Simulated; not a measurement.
# KCdO6N3, a composed functional: a self-consistent calculation at fixed positions

Program: an electronic-structure code (development build), plane waves with its own PAW datasets. The cell is a slab in vacuum. It was generated, and needn't be a real material.

## Input

Lengths are in Å, energies in eV and positions fractional. Keys for the starting density, mixing and convergence are left out.

```yaml
crystal:
  lattice:
    - [5.161758, 0.0, 0.0]
    - [-0.054102, -5.128872, 0.0]
    - [0.0, 0.0, 13.974082]
  atoms:
    - { symbol: K, position: [0.631014, 0.631954, 0.307459] }
    - { symbol: Cd, position: [0.101495, 0.102078, 0.111272] }
    - { symbol: O, position: [0.146416, 0.918818, 0.325337] }
    - { symbol: O, position: [0.917698, 0.676431, 0.130616] }
    - { symbol: O, position: [0.679081, 0.156467, 0.045692] }
    - { symbol: "N", position: [0.15847, 0.115786, 0.27926] }
    - { symbol: "N", position: [0.1215, 0.564002, 0.136938] }
    - { symbol: "N", position: [0.561783, 0.176809, 0.118114] }
    - { symbol: O, position: [0.159926, 0.309511, 0.325445] }
    - { symbol: O, position: [0.319412, 0.679944, 0.133571] }
    - { symbol: O, position: [0.678593, 0.162037, 0.190478] }
kpoints:
  mp_grid: { grid: [4, 4, 1], shift: [0.0, 0.5, 0.0] }
magnetization:
  spin_polarized: false
scf:
  occupations: { method: fermi_dirac }
  lower_state_search: "off"
hamiltonian:
  pseudopotentials: { kind: paw }
  xc: { exchange: { b88: 0.27, slater: 0.73 }, correlation: lda }
basis:
  ecutwfc: 420
```

## Result

- Free energy: -14180.4939 eV per cell, -1289.1358 eV per atom (its zero depends on the PAW datasets)
- Energy extrapolated to zero smearing: -14180.4939 eV per cell
- Valence electrons: 80
- k-points at the start of the run: 8
- Spin: not polarised

Electrons near each atom are the smooth valence density's integral over a sphere (radii in Å: K 1.40, Cd 1.40, O 0.95, N 1.02). The spheres may overlap, only waves up to 11 Å⁻¹ are summed, and the values aren't ionic charges.

| Atom | Electrons |
|---|---|
| K 1 | 7.78 |
| Cd 2 | 18.69 |
| O 3 | 6.08 |
| O 4 | 6.05 |
| O 5 | 6.09 |
| N 6 | 6.53 |
| N 7 | 6.50 |
| N 8 | 6.59 |
| O 9 | 6.10 |
| O 10 | 6.11 |
| O 11 | 6.13 |

Long-wave Fourier components of the smooth valence density, as its integral over the cell times exp(-iG·r), in electrons:

| h k l | d, Å | Re | Im |
|---|---|---|---|
| 0 0 1 | 13.974 | 28.2 | -58.9 |
| 0 0 2 | 6.987 | -14.3 | -29.2 |
| 1 0 0 | 5.162 | 14.4 | -11.4 |
| 0 1 0 | 5.129 | 13.9 | -11.8 |
| 1 0 1 | 4.842 | -3.75 | -11.0 |
| 1 0 -1 | 4.842 | 16.3 | 10.3 |
| 0 1 1 | 4.815 | 3.44 | -17.1 |
| 0 1 -1 | 4.815 | 15.9 | -0.92 |
| 0 0 3 | 4.658 | -5.46 | -19.5 |
| 1 0 2 | 4.152 | -3.03 | -4.41 |
| 1 0 -2 | 4.152 | 1.00 | 12.9 |
| 0 1 2 | 4.135 | -5.11 | -12.6 |
| 0 1 -2 | 4.135 | 10.6 | 6.19 |
| 1 -1 0 | 3.658 | 9.59 | -2.78 |

This state isn't known to be the ground state.
